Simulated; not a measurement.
# Si4Os4Nd2, PBE: a self-consistent calculation at fixed positions

Program: an electronic-structure code (development build), plane waves with its own PAW datasets. The cell is a slab in vacuum. It was generated, and needn't be a real material.

## Input

Lengths are in Å, energies in eV and positions fractional. Keys for the starting density, mixing and convergence are left out.

```yaml
crystal:
  lattice:
    - [4.355449, 0.0, 0.0]
    - [-2.257382, 5.499926, 0.0]
    - [0.0, 0.0, 23.59435881]
  atoms:
    - { symbol: Si, position: [0.721524, 0.41749, 0.42631981] }
    - { symbol: Si, position: [0.92723, 0.761578, 0.58121969] }
    - { symbol: Si, position: [0.553442, 0.008211, 0.4700051] }
    - { symbol: Si, position: [0.756964, 0.341139, 0.62192029] }
    - { symbol: Os, position: [0.933702, 0.805629, 0.48898645] }
    - { symbol: Os, position: [0.168303, 0.150074, 0.6397444] }
    - { symbol: Os, position: [0.29161, 0.602734, 0.40386343] }
    - { symbol: Os, position: [0.562684, 0.973304, 0.56156749] }
    - { symbol: Nd, position: [0.036035, 0.028011, 0.36025561] }
    - { symbol: Nd, position: [0.251293, 0.366512, 0.52290635] }
kpoints:
  mp_grid: { grid: [5, 4, 1], shift: [0.0, 0.0, 0.0] }
magnetization:
  spin_polarized: false
scf:
  occupations: { method: fermi_dirac }
  lower_state_search: "off"
hamiltonian:
  pseudopotentials: { kind: paw }
  xc: pbe
efield:
  axis: 3
  dipole_correction: true
basis:
  ecutwfc: 420
```

## Result

- Free energy: -62738.4602 eV per cell, -6273.8460 eV per atom (its zero depends on the PAW datasets)
- Energy extrapolated to zero smearing: -62737.7872 eV per cell
- Valence electrons: 108
- k-points at the start of the run: 11
- Spin: not polarised

Electrons near each atom are the smooth valence density's integral over a sphere (radii in Å: Si 1.40, Os 1.40, Nd 1.40). The spheres may overlap, only waves up to 11 Å⁻¹ are summed, and the values aren't ionic charges.

| Atom | Electrons |
|---|---|
| Si 1 | 3.59 |
| Si 2 | 3.97 |
| Si 3 | 4.05 |
| Si 4 | 3.57 |
| Os 5 | 15.06 |
| Os 6 | 14.68 |
| Os 7 | 14.70 |
| Os 8 | 15.09 |
| Nd 9 | 11.44 |
| Nd 10 | 11.55 |

Long-wave Fourier components of the smooth valence density, as its integral over the cell times exp(-iG·r), in electrons:

| h k l | d, Å | Re | Im |
|---|---|---|---|
| 0 0 1 | 23.594 | -89.7 | 1.63 |
| 0 0 2 | 11.797 | 46.9 | -2.61 |
| 0 0 3 | 7.865 | -5.71 | 3.07 |
| 0 0 4 | 5.899 | -13.5 | -3.99 |
| 0 1 0 | 5.500 | 17.1 | 1.17 |
| 0 1 1 | 5.356 | 0.05 | 2.84 |
| 0 1 -1 | 5.356 | -24.3 | -12.0 |
| 0 1 2 | 4.985 | -15.7 | -1.83 |
| 0 1 -2 | 4.985 | 18.4 | 24.8 |
| 0 0 5 | 4.719 | 9.10 | 6.21 |
| 0 1 3 | 4.507 | 19.1 | 0.98 |
| 0 1 -3 | 4.507 | -6.34 | -31.0 |
| 1 -1 0 | 4.069 | 17.5 | 8.76 |
| 1 0 0 | 4.029 | 10.6 | -17.5 |

This state isn't known to be the ground state.
